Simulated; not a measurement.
# Pt3Pb, PBE: a self-consistent calculation at fixed positions

Program: an electronic-structure code (development build), plane waves with its own PAW datasets. The cell is a known structure type with other elements put in, then strained and with its atoms displaced. It was generated, and needn't be a real material.

## Input

Lengths are in Å, energies in eV and positions fractional. Keys for the starting density, mixing and convergence are left out.

```yaml
crystal:
  lattice:
    - [4.212967, -0.004208, -0.000256]
    - [-0.004208, 4.213105, 0.003273]
    - [-0.000256, 0.003273, 4.214975]
  atoms:
    - { symbol: Pt, position: [0.99137, 0.517811, 0.595375] }
    - { symbol: Pt, position: [0.433564, 0.958922, 0.641331] }
    - { symbol: Pt, position: [0.565051, 0.495491, 0.037009] }
    - { symbol: Pb, position: [0.969159, 0.997528, 0.043435] }
kpoints:
  mp_grid: { grid: [4, 4, 4], shift: [0.5, 0.5, 0.5] }
magnetization:
  spin_polarized: false
scf:
  occupations: { method: fermi_dirac }
  lower_state_search: "off"
hamiltonian:
  pseudopotentials: { kind: paw }
  xc: pbe
basis:
  ecutwfc: 420
```

## Result

- Free energy: -49474.4914 eV per cell, -12368.6228 eV per atom (its zero depends on the PAW datasets)
- Energy extrapolated to zero smearing: -49474.4601 eV per cell
- Valence electrons: 68
- k-points at the start of the run: 32
- Spin: not polarised

Electrons near each atom are the smooth valence density's integral over a sphere (radii in Å: Pt 1.40, Pb 1.40). The spheres may overlap, only waves up to 11 Å⁻¹ are summed, and the values aren't ionic charges.

| Atom | Electrons |
|---|---|
| Pt 1 | 16.95 |
| Pt 2 | 17.00 |
| Pt 3 | 17.00 |
| Pb 4 | 12.20 |

Long-wave Fourier components of the smooth valence density, as its integral over the cell times exp(-iG·r), in electrons:

| h k l | d, Å | Re | Im |
|---|---|---|---|
| 0 0 1 | 4.215 | 2.82 | 12.6 |
| 0 1 0 | 4.213 | -4.32 | 4.82 |
| 1 0 0 | 4.213 | -1.82 | 2.53 |
| 0 1 1 | 2.982 | -3.95 | -0.39 |
| 1 -1 0 | 2.982 | -4.23 | -6.81 |
| 1 0 -1 | 2.980 | -9.78 | 9.11 |
| 1 0 1 | 2.979 | -0.84 | 6.58 |
| 0 1 -1 | 2.978 | 1.78 | -5.46 |
| 1 1 0 | 2.976 | -1.93 | -8.63 |
| 1 -1 -1 | 2.436 | 24.1 | 14.2 |
| 1 -1 1 | 2.433 | 26.7 | -15.2 |
| 1 1 1 | 2.432 | 28.0 | -12.4 |
| 1 1 -1 | 2.430 | 20.9 | 14.4 |
| 0 0 2 | 2.107 | 11.3 | -18.8 |

This state isn't known to be the ground state.
